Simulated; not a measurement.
# KNO3Ga4Na, r2SCAN: a self-consistent calculation at fixed positions

Program: an electronic-structure code (development build), plane waves with its own PAW datasets. The cell is a stack of two films. It was generated, and needn't be a real material.

## Input

Lengths are in Å, energies in eV and positions fractional. Keys for the starting density, mixing and convergence are left out.

```yaml
crystal:
  lattice:
    - [4.242036, -0.001808, -0.000603]
    - [0.451939, 4.195392, -0.003657]
    - [-0.001455, -0.008771, 10.222327]
  atoms:
    - { symbol: K, position: [0.761028, 0.718869, 0.320597] }
    - { symbol: "N", position: [0.241988, 0.203923, 0.142312] }
    - { symbol: O, position: [0.089438, 0.459064, 0.092331] }
    - { symbol: O, position: [0.151805, 0.116589, 0.252358] }
    - { symbol: O, position: [0.481585, 0.058059, 0.087611] }
    - { symbol: Ga, position: [0.673839, 0.913657, 0.630701] }
    - { symbol: Ga, position: [0.173837, 0.417118, 0.635295] }
    - { symbol: Na, position: [0.162552, 0.92635, 0.904858] }
    - { symbol: Ga, position: [0.172534, 0.914035, 0.48742] }
    - { symbol: Ga, position: [0.661983, 0.42206, 0.785253] }
kpoints:
  mp_grid: { grid: [4, 4, 2], shift: [0.0, 0.5, 0.5] }
magnetization:
  spin_polarized: false
scf:
  occupations: { method: gaussian, width: 0.0503 }
  lower_state_search: "off"
hamiltonian:
  pseudopotentials: { kind: paw }
  xc: r2scan
basis:
  ecutwfc: 500
```

## Result

- Free energy: -20278.1223 eV per cell, -2027.8122 eV per atom (its zero depends on the PAW datasets)
- Energy extrapolated to zero smearing: -20278.1223 eV per cell
- Valence electrons: 93
- k-points at the start of the run: 16
- Spin: not polarised

Electrons near each atom are the smooth valence density's integral over a sphere (radii in Å: K 1.40, N 1.02, O 0.95, Ga 1.40, Na 1.40). The spheres may overlap, only waves up to 11 Å⁻¹ are summed, and the values aren't ionic charges.

| Atom | Electrons |
|---|---|
| K 1 | 7.93 |
| N 2 | 6.55 |
| O 3 | 5.88 |
| O 4 | 6.01 |
| O 5 | 5.97 |
| Ga 6 | 12.10 |
| Ga 7 | 12.08 |
| Na 8 | 8.23 |
| Ga 9 | 12.12 |
| Ga 10 | 12.01 |

Long-wave Fourier components of the smooth valence density, as its integral over the cell times exp(-iG·r), in electrons:

| h k l | d, Å | Re | Im |
|---|---|---|---|
| 0 0 1 | 10.222 | -10.2 | 11.3 |
| 0 0 2 | 5.111 | -4.48 | -16.7 |
| 1 0 0 | 4.218 | 6.12 | -11.5 |
| 0 1 0 | 4.196 | 9.65 | 0.18 |
| 1 0 -1 | 3.899 | 5.05 | 4.79 |
| 1 0 1 | 3.899 | -12.3 | -8.44 |
| 0 1 -1 | 3.884 | -5.70 | -1.78 |
| 0 1 1 | 3.879 | -3.48 | -20.5 |
| 0 0 3 | 3.407 | 0.05 | 3.55 |
| 1 0 -2 | 3.253 | 12.7 | -20.1 |
| 1 0 2 | 3.253 | -0.09 | -14.7 |
| 0 1 -2 | 3.246 | 26.3 | 7.22 |
| 0 1 2 | 3.240 | 4.47 | 11.5 |
| 1 1 0 | 3.147 | -11.5 | -6.92 |

This state isn't known to be the ground state.
